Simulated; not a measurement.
# ZnBa2, PBE0 with spin-orbit coupling: a self-consistent calculation at fixed positions

Program: an electronic-structure code (development build), plane waves with its own PAW datasets. The cell is a known structure type with other elements put in, at an estimated volume. It was generated, and needn't be a real material.

## Input

Lengths are in Å, energies in eV and positions fractional. Keys for the starting density, mixing and convergence are left out.

```yaml
crystal:
  lattice:
    - [0.0, 4.136299, 0.0]
    - [4.136299, 0.0, 0.0]
    - [2.06815, 2.06815, -7.358585]
  atoms:
    - { symbol: Zn, position: [0.0, 0.0, 0.0] }
    - { symbol: Ba, position: [0.37, 0.37, 0.26] }
    - { symbol: Ba, position: [0.63, 0.63, 0.74] }
kpoints:
  mp_grid: { grid: [3, 3, 1], shift: [0, 0, 0] }
magnetization:
  noncollinear: true
  spin_orbit: true
scf:
  occupations: { method: fermi_dirac }
hamiltonian:
  pseudopotentials: { kind: paw_fr }
  xc: pbe0
basis:
  ecutwfc: 420
```

## Result

The hybrid ran on the mesh above. Its free energy and density were then corrected to a 5×5×3 mesh, by adding the change that a PBE run showed between the two meshes.

- Free energy: -15222.0966 eV per cell, -5074.0322 eV per atom (its zero depends on the PAW datasets)
- Valence electrons: 32
- k-points at the start of the run: 4
- Spin: spinor wavefunctions, with every site's spin moment under 0.01 μB

Electrons near each atom are the smooth valence density's integral over a sphere (radii in Å: Zn 1.40, Ba 1.40). The spheres may overlap, only waves up to 11 Å⁻¹ are summed, and the values aren't ionic charges.

| Atom | Electrons |
|---|---|
| Zn 1 | 11.03 |
| Ba 2 | 7.33 |
| Ba 3 | 7.33 |

Long-wave Fourier components of the smooth valence density, as its integral over the cell times exp(-iG·r), in electrons:

| h k l | d, Å | Re | Im |
|---|---|---|---|
| 0 0 1 | 7.359 | 10.3 | 0.00 |
| 0 1 1 | 3.982 | 2.72 | 0.00 |
| 1 0 1 | 3.982 | 2.72 | 0.00 |
| 0 1 0 | 3.982 | 2.68 | 0.00 |
| 1 0 0 | 3.982 | 2.68 | 0.00 |
| 0 0 2 | 3.679 | 0.28 | 0.00 |
| 0 1 2 | 3.162 | 14.4 | 0.00 |
| 1 0 2 | 3.162 | 14.4 | 0.00 |
| 0 1 -1 | 3.162 | 14.3 | 0.00 |
| 1 0 -1 | 3.162 | 14.3 | 0.00 |
| 1 1 1 | 2.925 | 14.8 | 0.00 |
| 1 -1 0 | 2.925 | 14.9 | 0.00 |
| 1 1 2 | 2.718 | 7.44 | 0.00 |
| 1 1 0 | 2.718 | 7.35 | 0.00 |

This state isn't known to be the ground state.
